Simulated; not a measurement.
# Ba2CoO6Nb, PBE: a self-consistent calculation at fixed positions

Program: an electronic-structure code (development build), plane waves with its own PAW datasets. The cell is a known structure type with other elements put in, at an estimated volume. It was generated, and needn't be a real material.

## Input

Lengths are in Å, energies in eV and positions fractional. Keys for the starting density, mixing and convergence are left out.

```yaml
crystal:
  lattice:
    - [0.0, 3.999288, 3.999288]
    - [3.999288, 0.0, 3.999288]
    - [3.999288, 3.999288, 0.0]
  atoms:
    - { symbol: Ba, position: [0.25, 0.25, 0.25] }
    - { symbol: Ba, position: [0.75, 0.75, 0.75] }
    - { symbol: Co, position: [0.0, 0.0, 0.0] }
    - { symbol: O, position: [0.738, 0.262, 0.262] }
    - { symbol: O, position: [0.262, 0.738, 0.262] }
    - { symbol: O, position: [0.262, 0.738, 0.738] }
    - { symbol: O, position: [0.738, 0.262, 0.738] }
    - { symbol: O, position: [0.262, 0.262, 0.738] }
    - { symbol: O, position: [0.738, 0.738, 0.262] }
    - { symbol: Nb, position: [0.5, 0.5, 0.5] }
kpoints:
  mp_grid: { grid: [4, 4, 4], shift: [0.0, 0.0, 0.0] }
magnetization:
  spin_polarized: false
scf:
  occupations: { method: fermi_dirac }
  lower_state_search: "off"
hamiltonian:
  pseudopotentials: { kind: paw }
  xc: pbe
basis:
  ecutwfc: 420
```

## Result

- Free energy: -24990.1479 eV per cell, -2499.0148 eV per atom (its zero depends on the PAW datasets)
- Energy extrapolated to zero smearing: -24990.1112 eV per cell
- Valence electrons: 86
- k-points at the start of the run: 8
- Spin: not polarised

Electrons near each atom are the smooth valence density's integral over a sphere (radii in Å: Ba 1.40, Co 1.39, O 0.95, Nb 1.40). The spheres may overlap, only waves up to 11 Å⁻¹ are summed, and the values aren't ionic charges.

| Atom | Electrons |
|---|---|
| Ba 1 | 7.42 |
| Ba 2 | 7.42 |
| Co 3 | 16.57 |
| O 4 | 5.74 |
| O 5 | 5.74 |
| O 6 | 5.74 |
| O 7 | 5.74 |
| O 8 | 5.74 |
| O 9 | 5.74 |
| Nb 10 | 12.84 |

Long-wave Fourier components of the smooth valence density, as its integral over the cell times exp(-iG·r), in electrons:

| h k l | d, Å | Re | Im |
|---|---|---|---|
| 0 1 0 | 4.618 | 2.75 | 0.00 |
| 1 0 0 | 4.618 | 2.75 | 0.00 |
| 0 0 1 | 4.618 | 2.75 | 0.00 |
| 1 1 1 | 4.618 | 2.75 | 0.00 |
| 0 1 1 | 3.999 | 22.4 | 0.00 |
| 1 0 1 | 3.999 | 22.4 | 0.00 |
| 1 1 0 | 3.999 | 22.4 | 0.00 |
| 1 -1 0 | 2.828 | 15.9 | 0.00 |
| 0 1 -1 | 2.828 | 15.9 | 0.00 |
| 1 0 -1 | 2.828 | 15.9 | 0.00 |
| 1 2 1 | 2.828 | 15.9 | 0.00 |
| 2 1 1 | 2.828 | 15.9 | 0.00 |
| 1 1 2 | 2.828 | 15.9 | 0.00 |
| 0 2 1 | 2.412 | 6.48 | 0.00 |

This state isn't known to be the ground state.
